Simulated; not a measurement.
# CrRb2F6, a composed functional: a self-consistent calculation at fixed positions

Program: an electronic-structure code (development build), plane waves with its own PAW datasets. The cell is disordered. It was generated, and needn't be a real material. It carries a charge of -2 e.

## Input

Lengths are in Å, energies in eV and positions fractional. Keys for the starting density, mixing and convergence are left out.

```yaml
crystal:
  lattice:
    - [5.96429, 0.699806, 0.14344]
    - [-1.164295, 6.059192, 0.287906]
    - [-0.550655, 0.07504, 4.700847]
  atoms:
    - { symbol: Cr, position: [0.855402, 0.740747, 0.631182] }
    - { symbol: Rb, position: [0.421688, 0.829677, 0.148022] }
    - { symbol: Rb, position: [0.817032, 0.356459, 0.165696] }
    - { symbol: F, position: [0.049598, 0.990936, 0.348484] }
    - { symbol: F, position: [0.305237, 0.234613, 0.799212] }
    - { symbol: F, position: [0.136975, 0.006373, 0.701496] }
    - { symbol: F, position: [0.493799, 0.447907, 0.61926] }
    - { symbol: F, position: [0.284667, 0.386758, 0.09165] }
    - { symbol: F, position: [0.906602, 0.933593, 0.023736] }
kpoints:
  mp_grid: { grid: [3, 3, 4], shift: [0.5, 0.0, 0.0] }
magnetization:
  spin_polarized: false
scf:
  occupations: { method: fermi_dirac }
  lower_state_search: "off"
hamiltonian:
  pseudopotentials: { kind: paw }
  xc: { exchange: { rpbe: 0.89, b88: 0.11 }, correlation: vwn5 }
total_charge: -2
basis:
  ecutwfc: 420
```

## Result

- Free energy: -14940.7229 eV per cell, -1660.0803 eV per atom (its zero depends on the PAW datasets)
- Energy extrapolated to zero smearing: -14940.5083 eV per cell
- Valence electrons: 76
- k-points at the start of the run: 19
- Spin: not polarised

Electrons near each atom are the smooth valence density's integral over a sphere (radii in Å: Cr 1.40, Rb 1.40, F 0.96). The spheres may overlap, only waves up to 11 Å⁻¹ are summed, and the values aren't ionic charges.

| Atom | Electrons |
|---|---|
| Cr 1 | 12.99 |
| Rb 2 | 7.54 |
| Rb 3 | 7.53 |
| F 4 | 6.75 |
| F 5 | 6.68 |
| F 6 | 6.72 |
| F 7 | 6.66 |
| F 8 | 6.71 |
| F 9 | 6.72 |

Long-wave Fourier components of the smooth valence density, as the integral over the cell of the density times exp(-iG·r), in electrons:

| h k l | d, Å | Re | Im |
|---|---|---|---|
| 0 1 0 | 6.142 | 6.83 | 2.73 |
| 1 0 0 | 5.970 | 10.1 | -3.71 |
| 0 0 1 | 4.700 | 2.33 | 5.12 |
| 1 -1 0 | 4.427 | 31.3 | -12.1 |
| 1 1 0 | 4.149 | 3.41 | 3.75 |
| 0 1 1 | 3.881 | -0.95 | -8.57 |
| 1 0 -1 | 3.854 | -4.49 | -5.39 |
| 0 1 -1 | 3.600 | 3.00 | -7.33 |
| 1 0 1 | 3.550 | -1.21 | -5.88 |
| 1 -1 -1 | 3.432 | -21.4 | -5.10 |
| 1 1 -1 | 3.120 | 4.71 | 10.9 |
| 1 1 1 | 3.101 | -9.63 | -7.55 |
| 0 2 0 | 3.071 | 1.90 | 19.1 |
| 1 -1 1 | 3.047 | 6.68 | 27.7 |

This state isn't known to be the ground state. Spin polarisation was switched off, and a magnetic state may lie much lower.
